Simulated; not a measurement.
# S, a composed functional: a self-consistent calculation at fixed positions

Program: an electronic-structure code (development build), plane waves with its own PAW datasets. The system is an isolated atom, molecule or cluster in a periodic box.

## Input

Lengths are in Å, energies in eV and positions fractional. Keys for the starting density, mixing and convergence are left out.

```yaml
crystal:
  lattice:
    - [11.05934, 0.0, 0.0]
    - [0.0, 10.966981, 0.0]
    - [0.0, 0.0, 11.197766]
  atoms:
    - { symbol: S, position: [0.5, 0.5, 0.5], spin: 2.0 }
kpoints:
  mp_grid: { grid: [1, 1, 1], shift: [0.0, 0.0, 0.0] }
magnetization:
  spin_polarized: true
scf:
  occupations: { method: fermi_dirac, width: 0.0192 }
hamiltonian:
  pseudopotentials: { kind: paw }
  xc: { exchange: r2scan, correlation: pbesol }
basis:
  ecutwfc: 500
```

## Result

- Free energy: -905.5176 eV per cell, -905.5176 eV per atom (its zero depends on the PAW datasets)
- Energy extrapolated to zero smearing: -905.5176 eV per cell
- Valence electrons: 6
- k-points at the start of the run: 1 (the crystal's symmetry wasn't imposed)
- Spin: collinear
- Total spin moment of the cell: about 2.0 μB

Electrons near each atom are the smooth valence density's integral over a sphere (radii in Å: S 1.32). The spheres may overlap, only waves up to 11 Å⁻¹ are summed, and the values aren't ionic charges. The spin moments are the program's own, from other spheres that don't overlap.

| Atom | Electrons | Spin moment, μB |
|---|---|---|
| S 1 | 4.73 | 2.00 |

Long-wave Fourier components of the smooth valence density, as its integral over the cell times exp(-iG·r), in electrons:

| h k l | d, Å | Re | Im |
|---|---|---|---|
| 0 0 1 | 11.198 | -5.64 | 0.00 |
| 1 0 0 | 11.059 | -5.61 | 0.00 |
| 0 1 0 | 10.967 | -5.59 | 0.00 |
| 1 0 1 | 7.869 | 5.24 | 0.00 |
| 1 0 -1 | 7.869 | 5.31 | 0.00 |
| 0 1 1 | 7.835 | 5.21 | 0.00 |
| 0 1 -1 | 7.835 | 5.30 | 0.00 |
| 1 1 0 | 7.787 | 5.17 | 0.00 |
| 1 -1 0 | 7.787 | 5.30 | 0.00 |
| 1 1 1 | 6.393 | -4.78 | 0.00 |
| 1 1 -1 | 6.393 | -4.94 | 0.00 |
| 1 -1 1 | 6.393 | -4.99 | 0.00 |
| 1 -1 -1 | 6.393 | -4.98 | 0.00 |
| 0 0 2 | 5.599 | 4.69 | 0.00 |

This state isn't known to be the ground state.
